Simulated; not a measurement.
# Cu5YRb2B2H8, revPBE: a self-consistent calculation at fixed positions

Program: an electronic-structure code (development build), plane waves with its own PAW datasets. The cell is a stack of two films. It was generated, and needn't be a real material.

## Input

Lengths are in Å, energies in eV and positions fractional. Keys for the starting density, mixing and convergence are left out.

```yaml
crystal:
  lattice:
    - [5.390649, 0.03898, -0.027295]
    - [-0.030053, -4.057786, 0.013471]
    - [-0.05275, -0.033767, 10.256265]
  atoms:
    - { symbol: Cu, position: [0.825486, 0.503104, 0.070569] }
    - { symbol: Cu, position: [0.60814, 0.525968, 0.264122] }
    - { symbol: Cu, position: [0.081543, 0.545281, 0.275733] }
    - { symbol: Cu, position: [0.357491, 0.041161, 0.329979] }
    - { symbol: Cu, position: [0.85243, 0.032965, 0.199808] }
    - { symbol: "Y", position: [0.341422, 0.036046, 0.062272] }
    - { symbol: Rb, position: [0.512514, 0.702695, 0.549601] }
    - { symbol: Rb, position: [0.03406, 0.071614, 0.837518] }
    - { symbol: B, position: [0.511528, 0.31688, 0.839577] }
    - { symbol: B, position: [0.999604, 0.352859, 0.540369] }
    - { symbol: H, position: [0.703098, 0.552417, 0.837081] }
    - { symbol: H, position: [0.025453, 0.550247, 0.640522] }
    - { symbol: H, position: [0.354221, 0.51573, 0.833681] }
    - { symbol: H, position: [0.014027, 0.520003, 0.457248] }
    - { symbol: H, position: [0.211053, 0.203818, 0.551424] }
    - { symbol: H, position: [0.544516, 0.191305, 0.734687] }
    - { symbol: H, position: [0.855714, 0.221105, 0.555322] }
    - { symbol: H, position: [0.534833, 0.226491, 0.940145] }
kpoints:
  mp_grid: { grid: [4, 5, 2], shift: [0.5, 0.5, 0.5] }
magnetization:
  spin_polarized: false
scf:
  occupations: { method: fermi_dirac }
  lower_state_search: "off"
hamiltonian:
  pseudopotentials: { kind: paw }
  xc: revpbe
total_charge: -2
basis:
  ecutwfc: 420
```

## Result

- Free energy: -43961.2887 eV per cell, -2442.2938 eV per atom (its zero depends on the PAW datasets)
- Energy extrapolated to zero smearing: -43961.2000 eV per cell
- Valence electrons: 140
- k-points at the start of the run: 20
- Spin: not polarised

Electrons near each atom are the smooth valence density's integral over a sphere (radii in Å: Cu 1.40, Y 1.40, Rb 1.40, B 1.15, H 0.66). The spheres may overlap, only waves up to 11 Å⁻¹ are summed, and the values aren't ionic charges.

| Atom | Electrons |
|---|---|
| Cu 1 | 18.68 |
| Cu 2 | 18.72 |
| Cu 3 | 18.68 |
| Cu 4 | 18.61 |
| Cu 5 | 18.74 |
| Y 6 | 9.08 |
| Rb 7 | 7.60 |
| Rb 8 | 7.65 |
| B 9 | 3.72 |
| B 10 | 3.92 |
| H 11 | 0.70 |
| H 12 | 0.75 |
| H 13 | 0.82 |
| H 14 | 0.91 |
| H 15 | 0.76 |
| H 16 | 0.80 |
| H 17 | 1.04 |
| H 18 | 0.94 |

Long-wave Fourier components of the smooth valence density, as its integral over the cell times exp(-iG·r), in electrons:

| h k l | d, Å | Re | Im |
|---|---|---|---|
| 0 0 1 | 10.256 | 12.1 | -65.8 |
| 1 0 0 | 5.390 | 4.57 | 10.6 |
| 0 0 2 | 5.128 | -35.3 | -2.78 |
| 1 0 -1 | 4.791 | 4.59 | 20.6 |
| 1 0 1 | 4.751 | 21.0 | 15.4 |
| 0 1 0 | 4.057 | -10.6 | -4.62 |
| 0 1 1 | 3.781 | 0.95 | 2.24 |
| 0 1 -1 | 3.764 | -5.64 | -13.8 |
| 1 0 -2 | 3.734 | -30.1 | 11.3 |
| 1 0 2 | 3.696 | 22.8 | -12.3 |
| 0 0 3 | 3.419 | 8.00 | 24.6 |
| 1 -1 0 | 3.265 | -5.31 | -18.8 |
| 1 1 0 | 3.219 | -9.04 | -22.6 |
| 0 1 2 | 3.192 | 3.06 | 7.60 |

This state isn't known to be the ground state.
